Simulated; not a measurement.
# As2Mn2Rb2, PBE: a self-consistent calculation at fixed positions

Program: an electronic-structure code (development build), plane waves with its own PAW datasets. The cell is a crystal's, with a point defect. It was generated, and needn't be a real material.

## Input

Lengths are in Å, energies in eV and positions fractional. Keys for the starting density, mixing and convergence are left out.

```yaml
crystal:
  lattice:
    - [4.440503, -0.02484, -0.016136]
    - [-0.02484, 4.426785, 0.006172]
    - [-0.029573, 0.011312, 8.142149]
  atoms:
    - { symbol: As, position: [0.967416, 0.476391, 0.182817] }
    - { symbol: Mn, position: [0.49792, 0.001348, 0.843389] }
    - { symbol: Mn, position: [0.988193, 0.98964, 0.019166] }
    - { symbol: As, position: [0.552705, 0.478873, 0.015756] }
    - { symbol: Rb, position: [0.982728, 0.497204, 0.660381] }
    - { symbol: Rb, position: [0.496628, 0.983714, 0.3637] }
kpoints:
  mp_grid: { grid: [4, 4, 3], shift: [0.0, 0.0, 0.0] }
magnetization:
  spin_polarized: false
scf:
  occupations: { method: fermi_dirac }
  lower_state_search: "off"
hamiltonian:
  pseudopotentials: { kind: paw }
  xc: pbe
basis:
  ecutwfc: 420
```

## Result

- Free energy: -24040.7181 eV per cell, -4006.7864 eV per atom (its zero depends on the PAW datasets)
- Energy extrapolated to zero smearing: -24040.5454 eV per cell
- Valence electrons: 78
- k-points at the start of the run: 26
- Spin: not polarised

Electrons near each atom are the smooth valence density's integral over a sphere (radii in Å: As 1.40, Mn 1.40, Rb 1.40). The spheres may overlap, only waves up to 11 Å⁻¹ are summed, and the values aren't ionic charges.

| Atom | Electrons |
|---|---|
| As 1 | 14.20 |
| Mn 2 | 14.21 |
| Mn 3 | 14.24 |
| As 4 | 14.09 |
| Rb 5 | 7.49 |
| Rb 6 | 7.49 |

Long-wave Fourier components of the smooth valence density, as the integral over the cell of the density times exp(-iG·r), in electrons:

| h k l | d, Å | Re | Im |
|---|---|---|---|
| 0 0 1 | 8.142 | 32.5 | -3.38 |
| 1 0 0 | 4.440 | 0.39 | 7.78 |
| 0 1 0 | 4.427 | 0.76 | -2.23 |
| 0 0 2 | 4.071 | 7.37 | -2.39 |
| 1 0 -1 | 3.910 | -2.58 | 17.2 |
| 0 1 1 | 3.893 | 0.62 | 9.60 |
| 1 0 1 | 3.886 | 1.75 | -6.72 |
| 0 1 -1 | 3.885 | 2.69 | -13.3 |
| 1 -1 0 | 3.153 | -9.94 | -5.38 |
| 1 1 0 | 3.118 | -8.37 | -5.25 |
| 1 0 -2 | 3.012 | -6.02 | 27.8 |
| 0 1 2 | 3.001 | 2.61 | 24.7 |
| 0 1 -2 | 2.992 | 5.80 | -23.9 |
| 1 0 2 | 2.990 | -0.18 | -22.8 |

This state isn't known to be the ground state. Spin polarisation was switched off, and a magnetic state may lie much lower.
